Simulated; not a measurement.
# F3Cu4Te4H4, PBE +U: a self-consistent calculation at fixed positions

Program: an electronic-structure code (development build), plane waves with its own PAW datasets. The cell is a crystal's, with a point defect. It was generated, and needn't be a real material.

## Input

Lengths are in Å, energies in eV and positions fractional. Keys for the starting density, mixing and convergence are left out.

```yaml
crystal:
  lattice:
    - [6.345244, -0.273428, -0.014539]
    - [-0.328877, 7.295876, -0.032526]
    - [-2.376169, 0.077997, 5.573447]
  atoms:
    - { symbol: F, position: [0.369783, 0.386156, 0.735034] }
    - { symbol: F, position: [0.129278, 0.882044, 0.263347] }
    - { symbol: F, position: [0.632427, 0.619561, 0.267392] }
    - { symbol: Cu, position: [0.255638, 0.12161, 0.990183], spin: 1.0 }
    - { symbol: Cu, position: [0.241135, 0.622495, 0.009542], spin: 1.0 }
    - { symbol: Cu, position: [0.742654, 0.877078, 0.009066], spin: 1.0 }
    - { symbol: Cu, position: [0.761253, 0.375659, 0.987658], spin: 1.0 }
    - { symbol: Te, position: [0.159024, 0.360897, 0.181396] }
    - { symbol: Te, position: [0.339406, 0.865236, 0.82515] }
    - { symbol: Te, position: [0.836687, 0.63312, 0.821321] }
    - { symbol: Te, position: [0.661772, 0.134537, 0.177558] }
    - { symbol: H, position: [0.207734, 0.370423, 0.384656] }
    - { symbol: H, position: [0.289985, 0.867886, 0.61738] }
    - { symbol: H, position: [0.790005, 0.625827, 0.616045] }
    - { symbol: H, position: [0.708935, 0.127933, 0.381325] }
kpoints:
  mp_grid: { grid: [3, 3, 3], shift: [0.5, 0.0, 0.5] }
magnetization:
  spin_polarized: true
scf:
  occupations: { method: fermi_dirac, width: 0.1342 }
  lower_state_search: "off"
hamiltonian:
  pseudopotentials: { kind: paw }
  xc: pbe
  hubbard:
    projectors: all-electron-ortho-atomic
    sites: [{ species: Cu, l: d, u: 7.39, j: 0.99 }]
basis:
  ecutwfc: 420
```

## Result

- Free energy: -56876.7706 eV per cell, -3791.7847 eV per atom (its zero depends on the PAW datasets)
- Energy extrapolated to zero smearing: -56876.6411 eV per cell
- Valence electrons: 165
- k-points at the start of the run: 14
- Spin: collinear, with every site's spin moment under 0.01 μB

Electrons near each atom are the smooth valence density's integral over a sphere (radii in Å: F 0.96, Cu 1.40, Te 1.40, H 0.66). The spheres may overlap, only waves up to 11 Å⁻¹ are summed, and the values aren't ionic charges.

| Atom | Electrons |
|---|---|
| F 1 | 6.61 |
| F 2 | 6.61 |
| F 3 | 6.61 |
| Cu 4 | 18.89 |
| Cu 5 | 19.09 |
| Cu 6 | 18.90 |
| Cu 7 | 19.18 |
| Te 8 | 14.98 |
| Te 9 | 15.00 |
| Te 10 | 14.99 |
| Te 11 | 15.02 |
| H 12 | 1.28 |
| H 13 | 1.23 |
| H 14 | 1.25 |
| H 15 | 1.29 |

Long-wave Fourier components of the smooth valence density, as its integral over the cell times exp(-iG·r), in electrons:

| h k l | d, Å | Re | Im |
|---|---|---|---|
| 0 1 0 | 7.275 | -4.78 | 4.46 |
| 1 0 0 | 5.815 | -3.68 | -4.69 |
| 0 0 1 | 5.568 | 88.4 | -6.53 |
| 1 0 -1 | 5.164 | -3.40 | 5.30 |
| 1 -1 0 | 4.742 | -7.49 | -5.98 |
| 0 1 -1 | 4.441 | 19.9 | 5.00 |
| 0 1 1 | 4.402 | -17.3 | -5.75 |
| 1 1 0 | 4.366 | -13.3 | -1.58 |
| 1 -1 -1 | 4.350 | -32.4 | 1.07 |
| 1 1 -1 | 4.084 | -24.0 | 5.08 |
| 0 2 0 | 3.637 | -2.26 | 5.85 |
| 1 0 1 | 3.407 | 4.89 | -3.98 |
| 1 -2 0 | 3.208 | 10.8 | -4.62 |
| 1 -1 1 | 3.153 | 7.53 | 0.45 |

This state isn't known to be the ground state.
